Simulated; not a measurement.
# SrHSi2, PBE: a self-consistent calculation at fixed positions

Program: an electronic-structure code (development build), plane waves with its own PAW datasets. The cell is a known structure type with other elements put in, then strained and with its atoms displaced. It was generated, and needn't be a real material.

## Input

Lengths are in Å, energies in eV and positions fractional. Keys for the starting density, mixing and convergence are left out.

```yaml
crystal:
  lattice:
    - [4.069002, 0.017894, 0.027122]
    - [-2.019004, 3.499398, -0.022731]
    - [0.03192, -0.012462, 4.660608]
  atoms:
    - { symbol: Sr, position: [0.008365, 0.006862, 0.96669] }
    - { symbol: H, position: [0.674193, 0.335989, 0.921437] }
    - { symbol: Si, position: [0.396624, 0.688649, 0.422798] }
    - { symbol: Si, position: [0.644636, 0.368412, 0.531438] }
kpoints:
  mp_grid: { grid: [5, 5, 4], shift: [0.5, 0.5, 0.5] }
magnetization:
  spin_polarized: false
scf:
  occupations: { method: fermi_dirac }
  lower_state_search: "off"
hamiltonian:
  pseudopotentials: { kind: paw }
  xc: pbe
basis:
  ecutwfc: 420
```

## Result

- Free energy: -4831.6616 eV per cell, -1207.9154 eV per atom (its zero depends on the PAW datasets)
- Energy extrapolated to zero smearing: -4831.6261 eV per cell
- Valence electrons: 19
- k-points at the start of the run: 50
- Spin: not polarised

Electrons near each atom are the smooth valence density's integral over a sphere (radii in Å: Sr 1.40, H 0.66, Si 1.40). The spheres may overlap, only waves up to 11 Å⁻¹ are summed, and the values aren't ionic charges.

| Atom | Electrons |
|---|---|
| Sr 1 | 8.17 |
| H 2 | 0.67 |
| Si 3 | 3.59 |
| Si 4 | 3.62 |

Long-wave Fourier components of the smooth valence density, as its integral over the cell times exp(-iG·r), in electrons:

| h k l | d, Å | Re | Im |
|---|---|---|---|
| 0 0 1 | 4.660 | 3.06 | 1.16 |
| 1 0 0 | 3.533 | 2.84 | 0.67 |
| 0 1 0 | 3.508 | 3.37 | -0.54 |
| 1 -1 0 | 3.506 | 4.49 | -0.69 |
| 1 0 1 | 2.828 | 4.49 | 1.11 |
| 1 -1 1 | 2.821 | 5.01 | 0.37 |
| 0 1 -1 | 2.810 | 3.91 | -1.59 |
| 1 0 -1 | 2.803 | 5.63 | -0.88 |
| 0 1 1 | 2.796 | 5.51 | 0.00 |
| 1 -1 -1 | 2.783 | 3.21 | -1.25 |
| 0 0 2 | 2.330 | 3.76 | 1.85 |
| 1 1 0 | 2.035 | 2.95 | -0.30 |
| 2 -1 0 | 2.034 | 2.89 | -0.21 |
| 1 -2 0 | 2.020 | 2.81 | 0.05 |

This state isn't known to be the ground state.
